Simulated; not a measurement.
# Ir6Hf2B8, PBE: a self-consistent calculation at fixed positions

Program: an electronic-structure code (development build), plane waves with its own PAW datasets. The cell is a slab in vacuum. It was generated, and needn't be a real material.

## Input

Lengths are in Å, energies in eV and positions fractional. Keys for the starting density, mixing and convergence are left out.

```yaml
crystal:
  lattice:
    - [7.581738, 0.0, 0.0]
    - [-4.394129, -9.792282, 0.0]
    - [0.0, 0.0, 19.05671914]
  atoms:
    - { symbol: Ir, position: [0.039804, 0.261625, 0.46945436] }
    - { symbol: Ir, position: [0.71068, 0.998151, 0.46838289] }
    - { symbol: Ir, position: [0.664542, 0.721178, 0.4460369] }
    - { symbol: Ir, position: [0.865114, 0.543335, 0.49377253] }
    - { symbol: Ir, position: [0.189816, 0.801928, 0.49245404] }
    - { symbol: Ir, position: [0.254387, 0.091658, 0.51605577] }
    - { symbol: Hf, position: [0.274103, 0.549348, 0.49349294] }
    - { symbol: Hf, position: [0.631097, 0.261456, 0.47147816] }
    - { symbol: B, position: [0.889005, 0.76031, 0.54858748] }
    - { symbol: B, position: [0.9508, 0.905736, 0.48107374] }
    - { symbol: B, position: [0.336314, 0.307464, 0.49859057] }
    - { symbol: B, position: [0.829506, 0.147039, 0.5539631] }
    - { symbol: B, position: [0.492869, 0.816788, 0.50539429] }
    - { symbol: B, position: [0.577462, 0.498979, 0.46523997] }
    - { symbol: B, position: [0.929159, 0.386168, 0.54152245] }
    - { symbol: B, position: [0.406717, 0.991943, 0.45488587] }
kpoints:
  mp_grid: { grid: [3, 2, 1], shift: [0.0, 0.0, 0.0] }
magnetization:
  spin_polarized: false
scf:
  occupations: { method: gaussian, width: 0.1228 }
  lower_state_search: "off"
hamiltonian:
  pseudopotentials: { kind: paw }
  xc: pbe
efield:
  axis: 3
  dipole_correction: true
  amplitude: -0.042
basis:
  ecutwfc: 420
```

## Result

- Free energy: -104283.9642 eV per cell, -6517.7478 eV per atom (its zero depends on the PAW datasets)
- Energy extrapolated to zero smearing: -104283.9198 eV per cell
- Valence electrons: 178
- k-points at the start of the run: 4
- Spin: not polarised

Electrons near each atom are the smooth valence density's integral over a sphere (radii in Å: Ir 1.40, Hf 1.40, B 1.15). The spheres may overlap, only waves up to 11 Å⁻¹ are summed, and the values aren't ionic charges.

| Atom | Electrons |
|---|---|
| Ir 1 | 15.87 |
| Ir 2 | 15.93 |
| Ir 3 | 15.80 |
| Ir 4 | 15.90 |
| Ir 5 | 15.83 |
| Ir 6 | 15.80 |
| Hf 7 | 23.65 |
| Hf 8 | 23.75 |
| B 9 | 2.31 |
| B 10 | 2.47 |
| B 11 | 2.65 |
| B 12 | 2.36 |
| B 13 | 2.66 |
| B 14 | 2.66 |
| B 15 | 2.57 |
| B 16 | 2.62 |

Long-wave Fourier components of the smooth valence density, as its integral over the cell times exp(-iG·r), in electrons:

| h k l | d, Å | Re | Im |
|---|---|---|---|
| 0 0 1 | 19.057 | -173 | -16.5 |
| 0 1 0 | 9.792 | -7.88 | -5.92 |
| 0 0 2 | 9.528 | 157 | 30.9 |
| 0 1 1 | 8.710 | 8.59 | 6.77 |
| 0 1 -1 | 8.710 | 7.61 | 5.39 |
| 1 -1 0 | 7.209 | -14.9 | 4.21 |
| 1 0 0 | 6.917 | -1.29 | 3.37 |
| 0 1 2 | 6.829 | -9.13 | -7.76 |
| 0 1 -2 | 6.829 | -8.28 | -5.07 |
| 1 -1 1 | 6.743 | 19.8 | -4.37 |
| 1 -1 -1 | 6.743 | 10.5 | -3.00 |
| 1 0 1 | 6.502 | 9.18 | 3.01 |
| 1 0 -1 | 6.502 | -7.16 | -6.90 |
| 0 0 3 | 6.352 | -135 | -41.6 |

This state isn't known to be the ground state.
